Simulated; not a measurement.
# La4Be3ZnH12, a composed functional: a self-consistent calculation at fixed positions

Program: an electronic-structure code (development build), plane waves with its own PAW datasets. The cell is a crystal's, with a point defect. It was generated, and needn't be a real material.

## Input

Lengths are in Å, energies in eV and positions fractional. Keys for the starting density, mixing and convergence are left out.

```yaml
crystal:
  lattice:
    - [3.376916, 3.650486, -3.35916]
    - [-3.186428, 3.5154, 3.414563]
    - [3.53344, 0.122945, 3.63863]
  atoms:
    - { symbol: La, position: [0.24331, 0.248965, 0.493332] }
    - { symbol: La, position: [0.723956, 0.741479, 0.51213] }
    - { symbol: La, position: [0.503053, 0.002629, 0.020223] }
    - { symbol: La, position: [0.010007, 0.506415, 0.004609] }
    - { symbol: Be, position: [0.000162, 0.009709, 0.993718] }
    - { symbol: Zn, position: [0.507159, 0.492801, 0.986973] }
    - { symbol: Be, position: [0.753384, 0.249129, 0.514816] }
    - { symbol: Be, position: [0.247142, 0.752881, 0.512993] }
    - { symbol: H, position: [0.644873, 0.377894, 0.749287] }
    - { symbol: H, position: [0.130963, 0.884275, 0.755058] }
    - { symbol: H, position: [0.879995, 0.136703, 0.250018] }
    - { symbol: H, position: [0.360971, 0.634318, 0.251828] }
    - { symbol: H, position: [0.616299, 0.380374, 0.243473] }
    - { symbol: H, position: [0.119438, 0.886738, 0.248829] }
    - { symbol: H, position: [0.872046, 0.133811, 0.743981] }
    - { symbol: H, position: [0.37682, 0.635956, 0.756715] }
    - { symbol: H, position: [0.248329, 0.244311, 0.989281] }
    - { symbol: H, position: [0.758109, 0.763389, 0.990063] }
    - { symbol: H, position: [0.518115, 0.998352, 0.485796] }
    - { symbol: H, position: [0.973655, 0.481689, 0.504747] }
kpoints:
  mp_grid: { grid: [3, 3, 4], shift: [0.5, 0.0, 0.0] }
magnetization:
  spin_polarized: false
scf:
  occupations: { method: cold, width: 0.0373 }
  lower_state_search: "off"
hamiltonian:
  pseudopotentials: { kind: paw }
  xc: { exchange: rpbe, correlation: pbe }
basis:
  ecutwfc: 420
```

## Result

- Free energy: -28834.9911 eV per cell, -1441.7496 eV per atom (its zero depends on the PAW datasets)
- Energy extrapolated to zero smearing: -28834.9914 eV per cell
- Valence electrons: 74
- k-points at the start of the run: 19
- Spin: not polarised

Electrons near each atom are the smooth valence density's integral over a sphere (radii in Å: La 1.40, Be 1.31, Zn 1.40, H 0.66). The spheres may overlap, only waves up to 11 Å⁻¹ are summed, and the values aren't ionic charges.

| Atom | Electrons |
|---|---|
| La 1 | 8.50 |
| La 2 | 8.52 |
| La 3 | 8.51 |
| La 4 | 8.50 |
| Be 5 | 2.24 |
| Zn 6 | 12.12 |
| Be 7 | 2.35 |
| Be 8 | 2.18 |
| H 9 | 0.72 |
| H 10 | 0.68 |
| H 11 | 0.68 |
| H 12 | 0.70 |
| H 13 | 0.71 |
| H 14 | 0.68 |
| H 15 | 0.70 |
| H 16 | 0.72 |
| H 17 | 0.71 |
| H 18 | 0.70 |
| H 19 | 0.69 |
| H 20 | 0.69 |

Long-wave Fourier components of the smooth valence density, as its integral over the cell times exp(-iG·r), in electrons:

| h k l | d, Å | Re | Im |
|---|---|---|---|
| 1 0 0 | 5.781 | -10.0 | 0.25 |
| 0 1 0 | 5.623 | -9.38 | -0.53 |
| 0 0 1 | 5.065 | 9.03 | 0.30 |
| 1 -1 0 | 4.712 | 8.64 | 0.45 |
| 0 1 1 | 3.875 | -8.91 | -1.65 |
| 1 0 1 | 3.849 | -8.63 | -0.20 |
| 1 0 -1 | 3.772 | -6.85 | 0.14 |
| 0 1 -1 | 3.660 | -7.45 | 1.17 |
| 1 1 0 | 3.579 | -6.11 | -1.18 |
| 1 -1 -1 | 3.506 | -5.92 | -3.11 |
| 1 -1 1 | 3.397 | -5.18 | 0.08 |
| 1 1 1 | 2.993 | 8.05 | 3.00 |
| 2 -1 0 | 2.908 | -8.27 | 0.92 |
| 2 0 0 | 2.890 | 7.63 | -2.79 |

This state isn't known to be the ground state.
